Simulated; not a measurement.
# Ba2WNiO6, PBE: a self-consistent calculation at fixed positions

Program: an electronic-structure code (development build), plane waves with its own PAW datasets. The cell is strained, with displaced atoms. It was generated, and needn't be a real material.

## Input

Lengths are in Å, energies in eV and positions fractional. Keys for the starting density, mixing and convergence are left out.

```yaml
crystal:
  lattice:
    - [0.016084, 4.125359, 4.054787]
    - [3.995136, 0.041327, 4.029544]
    - [3.966074, 4.071053, 0.07039]
  atoms:
    - { symbol: Ba, position: [0.242822, 0.258336, 0.261721] }
    - { symbol: Ba, position: [0.749651, 0.746398, 0.745806] }
    - { symbol: W, position: [0.010418, 0.008748, 0.98479] }
    - { symbol: Ni, position: [0.485087, 0.510935, 0.503435] }
    - { symbol: O, position: [0.745483, 0.260972, 0.252154] }
    - { symbol: O, position: [0.24624, 0.758781, 0.25951] }
    - { symbol: O, position: [0.255124, 0.744329, 0.755377] }
    - { symbol: O, position: [0.755316, 0.270525, 0.743596] }
    - { symbol: O, position: [0.252263, 0.258806, 0.761452] }
    - { symbol: O, position: [0.759416, 0.749892, 0.250998] }
kpoints:
  mp_grid: { grid: [4, 4, 4], shift: [0.0, 0.0, 0.5] }
magnetization:
  spin_polarized: false
scf:
  occupations: { method: fermi_dirac }
  lower_state_search: "off"
hamiltonian:
  pseudopotentials: { kind: paw }
  xc: pbe
basis:
  ecutwfc: 420
```

## Result

- Free energy: -31534.6881 eV per cell, -3153.4688 eV per atom (its zero depends on the PAW datasets)
- Energy extrapolated to zero smearing: -31534.6225 eV per cell
- Valence electrons: 88
- k-points at the start of the run: 32
- Spin: not polarised

Electrons near each atom are the smooth valence density's integral over a sphere (radii in Å: Ba 1.40, W 1.40, Ni 1.38, O 0.95). The spheres may overlap, only waves up to 11 Å⁻¹ are summed, and the values aren't ionic charges.

| Atom | Electrons |
|---|---|
| Ba 1 | 7.43 |
| Ba 2 | 7.43 |
| W 3 | 12.78 |
| Ni 4 | 18.11 |
| O 5 | 5.67 |
| O 6 | 5.67 |
| O 7 | 5.72 |
| O 8 | 5.67 |
| O 9 | 5.71 |
| O 10 | 5.67 |

Long-wave Fourier components of the smooth valence density, as its integral over the cell times exp(-iG·r), in electrons:

| h k l | d, Å | Re | Im |
|---|---|---|---|
| 1 1 1 | 4.689 | -5.06 | -0.32 |
| 1 0 0 | 4.663 | -4.97 | -2.07 |
| 0 1 0 | 4.626 | -7.22 | 0.58 |
| 0 0 1 | 4.581 | -6.28 | 1.21 |
| 1 0 1 | 4.077 | 24.0 | 0.48 |
| 1 1 0 | 4.006 | 23.9 | -1.36 |
| 0 1 1 | 3.972 | 23.9 | -1.89 |
| 2 1 1 | 2.892 | 17.7 | 2.55 |
| 1 -1 0 | 2.850 | 17.2 | 1.33 |
| 1 1 2 | 2.840 | 17.2 | 0.37 |
| 1 2 1 | 2.837 | 17.2 | -1.64 |
| 0 1 -1 | 2.824 | 17.1 | -0.90 |
| 1 0 -1 | 2.805 | 16.9 | 0.56 |
| 2 1 2 | 2.465 | -7.08 | -0.81 |

This state isn't known to be the ground state.
